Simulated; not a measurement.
# PbSMn2Sn2Ir2, r2SCAN +U: a self-consistent calculation at fixed positions

Program: an electronic-structure code (development build), plane waves with its own PAW datasets. The cell is a stack of two films. It was generated, and needn't be a real material.

## Input

Lengths are in Å, energies in eV and positions fractional. Keys for the starting density, mixing and convergence are left out.

```yaml
crystal:
  lattice:
    - [4.243422, -0.027631, -0.014294]
    - [0.039076, -6.013003, 0.04229]
    - [-0.024053, -0.050321, 7.008351]
  atoms:
    - { symbol: Pb, position: [0.150333, 0.143137, 0.12435] }
    - { symbol: S, position: [0.153564, 0.692032, 0.165391] }
    - { symbol: Mn, position: [0.342047, 0.283835, 0.414326], spin: 4.5 }
    - { symbol: Mn, position: [0.783563, 0.740989, 0.775583], spin: 4.5 }
    - { symbol: Sn, position: [0.800292, 0.506057, 0.438997] }
    - { symbol: Sn, position: [0.360047, 0.066569, 0.742035] }
    - { symbol: Ir, position: [0.398253, 0.744887, 0.518828], spin: 1.0 }
    - { symbol: Ir, position: [0.767594, 0.293256, 0.798254], spin: 1.0 }
kpoints:
  mp_grid: { grid: [4, 3, 3], shift: [0.0, 0.5, 0.0] }
magnetization:
  spin_polarized: true
scf:
  occupations: { method: fermi_dirac }
hamiltonian:
  pseudopotentials: { kind: paw }
  xc: r2scan
  hubbard:
    projectors: all-electron-ortho-atomic
    sites:
      - { species: Ir, l: d, u: 1.79, j: 0.87 }
      - { species: Mn, l: d, u: 2.59, j: 0.86 }
basis:
  ecutwfc: 500
```

## Result

- Free energy: -56601.2796 eV per cell, -7075.1599 eV per atom (its zero depends on the PAW datasets)
- Energy extrapolated to zero smearing: -56601.2238 eV per cell
- Valence electrons: 112
- k-points at the start of the run: 19
- Spin: collinear
- Total spin moment of the cell: about 8.3 μB

Electrons near each atom are the smooth valence density's integral over a sphere (radii in Å: Pb 1.40, S 1.32, Mn 1.40, Sn 1.40, Ir 1.40). The spheres may overlap, only waves up to 11 Å⁻¹ are summed, and the values aren't ionic charges. The spin moments are the program's own, from other spheres that don't overlap.

| Atom | Electrons | Spin moment, μB |
|---|---|---|
| Pb 1 | 12.14 | -0.01 |
| S 2 | 5.22 | -0.03 |
| Mn 3 | 14.48 | 3.78 |
| Mn 4 | 14.08 | 4.12 |
| Sn 5 | 12.75 | -0.05 |
| Sn 6 | 12.85 | -0.02 |
| Ir 7 | 16.27 | 0.06 |
| Ir 8 | 16.15 | 0.04 |

Long-wave Fourier components of the smooth valence density, as its integral over the cell times exp(-iG·r), in electrons:

| h k l | d, Å | Re | Im |
|---|---|---|---|
| 0 0 1 | 7.008 | -21.2 | 17.7 |
| 0 1 0 | 6.012 | -3.61 | -8.15 |
| 0 1 1 | 4.596 | 9.20 | -0.93 |
| 0 1 -1 | 4.531 | 20.1 | -16.3 |
| 1 0 0 | 4.243 | -8.56 | -2.55 |
| 1 0 -1 | 3.641 | 40.9 | 12.8 |
| 1 0 1 | 3.619 | -5.33 | -0.93 |
| 0 0 2 | 3.504 | -7.67 | 11.0 |
| 1 1 0 | 3.488 | -13.0 | -21.8 |
| 1 -1 0 | 3.446 | 4.01 | -17.9 |
| 1 1 1 | 3.126 | 8.03 | 1.53 |
| 1 1 -1 | 3.119 | -0.75 | 6.83 |
| 1 -1 -1 | 3.109 | -3.29 | 11.2 |
| 1 -1 1 | 3.075 | 7.65 | -8.95 |

This state isn't known to be the ground state.
